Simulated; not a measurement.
# K4Ag2Sb2, RPBE: a self-consistent calculation at fixed positions

Program: an electronic-structure code (development build), plane waves with its own PAW datasets. The cell is a known structure type with other elements put in, at an estimated volume, with no exact symmetry. It was generated, and needn't be a real material.

## Input

Lengths are in Å, energies in eV and positions fractional. Keys for the starting density, mixing and convergence are left out.

```yaml
crystal:
  lattice:
    - [5.21278225, 3.95291366, -0.06481848]
    - [5.43526003, -4.23309101, 0.005474]
    - [0.03569754, 0.05324915, -6.11149017]
  atoms:
    - { symbol: K, position: [0.674754, 0.980267, 0.754267] }
    - { symbol: K, position: [0.318605, 0.020207, 0.26188] }
    - { symbol: K, position: [0.974353, 0.675128, 0.23839] }
    - { symbol: K, position: [0.025315, 0.319212, 0.742085] }
    - { symbol: Ag, position: [0.492527, 0.505933, 0.99402] }
    - { symbol: Ag, position: [0.492428, 0.499157, 0.49889] }
    - { symbol: Sb, position: [0.226949, 0.773069, 0.737048] }
    - { symbol: Sb, position: [0.75865, 0.239718, 0.253647] }
kpoints:
  mp_grid: { grid: [3, 3, 3], shift: [0.5, 0.0, 0.5] }
magnetization:
  spin_polarized: false
scf:
  occupations: { method: fermi_dirac }
  lower_state_search: "off"
hamiltonian:
  pseudopotentials: { kind: paw }
  xc: rpbe
basis:
  ecutwfc: 420
```

## Result

- Free energy: -34354.8374 eV per cell, -4294.3547 eV per atom (its zero depends on the PAW datasets)
- Energy extrapolated to zero smearing: -34354.8373 eV per cell
- Valence electrons: 104
- k-points at the start of the run: 14
- Spin: not polarised

Electrons near each atom are the smooth valence density's integral over a sphere (radii in Å: K 1.40, Ag 1.40, Sb 1.40). The spheres may overlap, only waves up to 11 Å⁻¹ are summed, and the values aren't ionic charges.

| Atom | Electrons |
|---|---|
| K 1 | 7.85 |
| K 2 | 7.85 |
| K 3 | 7.84 |
| K 4 | 7.84 |
| Ag 5 | 18.05 |
| Ag 6 | 18.13 |
| Sb 7 | 13.21 |
| Sb 8 | 13.21 |

Long-wave Fourier components of the smooth valence density, as the integral over the cell of the density times exp(-iG·r), in electrons:

| h k l | d, Å | Re | Im |
|---|---|---|---|
| 0 1 0 | 6.657 | -23.4 | 0.30 |
| 1 0 0 | 6.321 | -23.4 | -1.63 |
| 0 0 1 | 6.111 | -1.56 | 0.51 |
| 1 1 0 | 5.318 | 42.3 | 0.86 |
| 0 1 -1 | 4.517 | 12.6 | 0.12 |
| 0 1 1 | 4.486 | -13.6 | 1.48 |
| 1 0 1 | 4.440 | 13.5 | 1.73 |
| 1 0 -1 | 4.348 | -13.1 | 1.08 |
| 1 -1 0 | 4.088 | 0.55 | 0.00 |
| 1 1 1 | 4.036 | -1.20 | 0.91 |
| 1 1 -1 | 3.988 | -0.92 | 0.11 |
| 1 -1 1 | 3.426 | -16.3 | 1.40 |
| 1 -1 -1 | 3.370 | 18.1 | -0.06 |
| 0 2 0 | 3.329 | 12.1 | 0.38 |

This state isn't known to be the ground state.
